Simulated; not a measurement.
# Ru2, BLYP: a self-consistent calculation at fixed positions

Program: an electronic-structure code (development build), plane waves with its own PAW datasets. The cell is a known structure type with other elements put in, then strained and with its atoms displaced. It was generated, and needn't be a real material.

## Input

Lengths are in Å, energies in eV and positions fractional. Keys for the starting density, mixing and convergence are left out.

```yaml
crystal:
  lattice:
    - [4.373505, 0.000584, 0.008962]
    - [-2.186246, 3.748689, -0.029785]
    - [0.014546, -0.047423, 7.066059]
  atoms:
    - { symbol: Ru, position: [0.349957, 0.674954, 0.207043] }
    - { symbol: Ru, position: [0.678568, 0.327688, 0.76948] }
kpoints:
  mp_grid: { grid: [5, 5, 3], shift: [0.5, 0.0, 0.5] }
magnetization:
  spin_polarized: false
scf:
  occupations: { method: gaussian, width: 0.0152 }
  lower_state_search: "off"
hamiltonian:
  pseudopotentials: { kind: paw }
  xc: blyp
basis:
  ecutwfc: 420
```

## Result

- Free energy: -11773.3621 eV per cell, -5886.6810 eV per atom (its zero depends on the PAW datasets)
- Energy extrapolated to zero smearing: -11773.3607 eV per cell
- Valence electrons: 32
- k-points at the start of the run: 38
- Spin: not polarised

Electrons near each atom are the smooth valence density's integral over a sphere (radii in Å: Ru 1.40). The spheres may overlap, only waves up to 11 Å⁻¹ are summed, and the values aren't ionic charges.

| Atom | Electrons |
|---|---|
| Ru 1 | 14.38 |
| Ru 2 | 14.38 |

Long-wave Fourier components of the smooth valence density, as its integral over the cell times exp(-iG·r), in electrons:

| h k l | d, Å | Re | Im |
|---|---|---|---|
| 0 0 1 | 7.066 | 5.67 | 0.42 |
| 1 0 0 | 3.778 | -11.6 | 1.04 |
| 1 -1 0 | 3.777 | -11.9 | 0.97 |
| 0 1 0 | 3.749 | -10.5 | 0.09 |
| 0 0 2 | 3.533 | -19.9 | -2.96 |
| 1 -1 1 | 3.345 | 15.3 | -0.12 |
| 1 0 -1 | 3.336 | 15.3 | -2.52 |
| 0 1 -1 | 3.330 | -20.0 | 1.64 |
| 1 0 1 | 3.327 | -19.7 | 0.31 |
| 1 -1 -1 | 3.317 | -19.3 | 3.02 |
| 0 1 1 | 3.293 | 16.1 | 1.06 |
| 1 -1 2 | 2.594 | 13.6 | 0.90 |
| 0 1 -2 | 2.588 | 1.45 | -0.23 |
| 1 0 -2 | 2.585 | 13.0 | -3.15 |

This state isn't known to be the ground state.
